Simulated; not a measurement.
# Ti3B5, LDA with spin-orbit coupling: a self-consistent calculation at fixed positions

Program: an electronic-structure code (development build), plane waves with its own PAW datasets. The cell is a known structure type with other elements put in, at an estimated volume. It was generated, and needn't be a real material.

## Input

Lengths are in Å, energies in eV and positions fractional. Keys for the starting density, mixing and convergence are left out.

```yaml
crystal:
  lattice:
    - [2.798531, 0.0, 0.0]
    - [0.0, 2.798531, 0.0]
    - [0.0, 0.0, 9.808152]
  atoms:
    - { symbol: Ti, position: [0.5, 0.5, 0.125], spin: 1, spin_axis: [0.0, 0.0, 1.0] }
    - { symbol: Ti, position: [0.5, 0.5, 0.875], spin: 1, spin_axis: [0.0, 0.0, 1.0] }
    - { symbol: B, position: [0.0, 0.0, 0.25] }
    - { symbol: B, position: [0.0, 0.0, 0.75] }
    - { symbol: B, position: [0.0, 0.0, 0.0] }
    - { symbol: B, position: [0.5, 0.5, 0.375] }
    - { symbol: B, position: [0.5, 0.5, 0.625] }
    - { symbol: Ti, position: [0.0, 0.0, 0.5], spin: 1, spin_axis: [0.0, 0.0, 1.0] }
kpoints:
  mp_grid: { grid: [6, 6, 2], shift: [0.5, 0.5, 0.5] }
magnetization:
  noncollinear: true
  spin_orbit: true
scf:
  occupations: { method: gaussian, width: 0.0277 }
hamiltonian:
  pseudopotentials: { kind: paw_fr }
  xc: lda
basis:
  ecutwfc: 420
```

## Result

- Free energy: -8095.2103 eV per cell, -1011.9013 eV per atom (its zero depends on the PAW datasets)
- Energy extrapolated to zero smearing: -8095.2077 eV per cell
- Valence electrons: 51
- k-points at the start of the run: 6
- Spin: spinor wavefunctions
- Total spin moment of the cell: about (0.0, 0.0, 0.6) μB

Electrons near each atom are the smooth valence density's integral over a sphere (radii in Å: Ti 1.40, B 1.15). The spheres may overlap, only waves up to 11 Å⁻¹ are summed, and the values aren't ionic charges. The spin moments are the program's own, under a smooth weight round each atom that overlaps its neighbours', so an atom can show some of a neighbour's spin and they needn't add up to the total.

| Atom | Electrons | Spin moment (x, y, z), μB |
|---|---|---|
| Ti 1 | 11.69 | 0.00, 0.00, 0.09 |
| Ti 2 | 11.69 | 0.00, 0.00, 0.09 |
| B 3 | 2.66 | 0.00, 0.00, 0.05 |
| B 4 | 2.66 | 0.00, 0.00, 0.05 |
| B 5 | 2.92 | 0.00, 0.00, 0.05 |
| B 6 | 2.64 | 0.00, 0.00, 0.05 |
| B 7 | 2.64 | 0.00, 0.00, 0.05 |
| Ti 8 | 11.62 | 0.00, 0.00, 0.10 |

Long-wave Fourier components of the smooth valence density, as its integral over the cell times exp(-iG·r), in electrons:

| h k l | d, Å | Re | Im |
|---|---|---|---|
| 0 0 1 | 9.808 | 3.56 | 0.00 |
| 0 0 2 | 4.904 | 7.59 | 0.00 |
| 0 0 3 | 3.269 | -15.3 | 0.00 |
| 0 1 0 | 2.799 | -5.73 | 0.00 |
| 1 0 0 | 2.799 | -5.73 | 0.00 |
| 0 1 1 | 2.691 | -13.5 | 0.00 |
| 0 1 -1 | 2.691 | -13.5 | 0.00 |
| 1 0 1 | 2.691 | -13.5 | 0.00 |
| 1 0 -1 | 2.691 | -13.5 | 0.00 |
| 0 0 4 | 2.452 | -5.08 | 0.00 |
| 0 1 2 | 2.431 | 5.23 | 0.00 |
| 0 1 -2 | 2.431 | 5.23 | 0.00 |
| 1 0 2 | 2.431 | 5.23 | 0.00 |
| 1 0 -2 | 2.431 | 5.23 | 0.00 |

This state isn't known to be the ground state.
